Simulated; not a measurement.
# Pd2S2, PBE: a self-consistent calculation at fixed positions

Program: an electronic-structure code (development build), plane waves with its own PAW datasets. The cell is a known structure type with other elements put in, then strained and with its atoms displaced. It was generated, and needn't be a real material.

## Input

Lengths are in Å, energies in eV and positions fractional. Keys for the starting density, mixing and convergence are left out.

```yaml
crystal:
  lattice:
    - [3.754006, -0.081167, 0.009219]
    - [-0.081167, 3.779248, 0.007174]
    - [0.012631, 0.009829, 5.11697]
  atoms:
    - { symbol: Pd, position: [0.996532, 0.990432, 0.00188] }
    - { symbol: Pd, position: [0.494636, 0.486379, 0.99033] }
    - { symbol: S, position: [0.005995, 0.485553, 0.265827] }
    - { symbol: S, position: [0.498858, 0.997132, 0.74311] }
kpoints:
  mp_grid: { grid: [5, 5, 4], shift: [0.5, 0.0, 0.0] }
magnetization:
  spin_polarized: false
scf:
  occupations: { method: cold, width: 0.0857 }
  lower_state_search: "off"
hamiltonian:
  pseudopotentials: { kind: paw }
  xc: pbe
basis:
  ecutwfc: 420
```

## Result

- Free energy: -15748.9940 eV per cell, -3937.2485 eV per atom (its zero depends on the PAW datasets)
- Energy extrapolated to zero smearing: -15748.9933 eV per cell
- Valence electrons: 48
- k-points at the start of the run: 51
- Spin: not polarised

Electrons near each atom are the smooth valence density's integral over a sphere (radii in Å: Pd 1.40, S 1.32). The spheres may overlap, only waves up to 11 Å⁻¹ are summed, and the values aren't ionic charges.

| Atom | Electrons |
|---|---|
| Pd 1 | 17.80 |
| Pd 2 | 17.81 |
| S 3 | 5.52 |
| S 4 | 5.64 |

Long-wave Fourier components of the smooth valence density, as its integral over the cell times exp(-iG·r), in electrons:

| h k l | d, Å | Re | Im |
|---|---|---|---|
| 0 0 1 | 5.117 | 29.8 | 0.76 |
| 0 1 0 | 3.777 | 0.03 | -0.61 |
| 1 0 0 | 3.751 | 0.01 | -0.32 |
| 0 1 1 | 3.044 | -0.03 | 4.08 |
| 0 1 -1 | 3.033 | 0.40 | -4.61 |
| 1 0 1 | 3.033 | -0.16 | -6.16 |
| 1 0 -1 | 3.018 | -0.07 | 5.86 |
| 1 -1 0 | 2.721 | 17.1 | -0.67 |
| 1 1 0 | 2.606 | 16.5 | 1.91 |
| 0 0 2 | 2.558 | 16.4 | 1.21 |
| 1 -1 1 | 2.403 | 19.2 | -0.42 |
| 1 -1 -1 | 2.401 | 18.8 | -1.31 |
| 1 1 1 | 2.328 | 18.1 | 2.27 |
| 1 1 -1 | 2.316 | 18.2 | 1.40 |

This state isn't known to be the ground state.
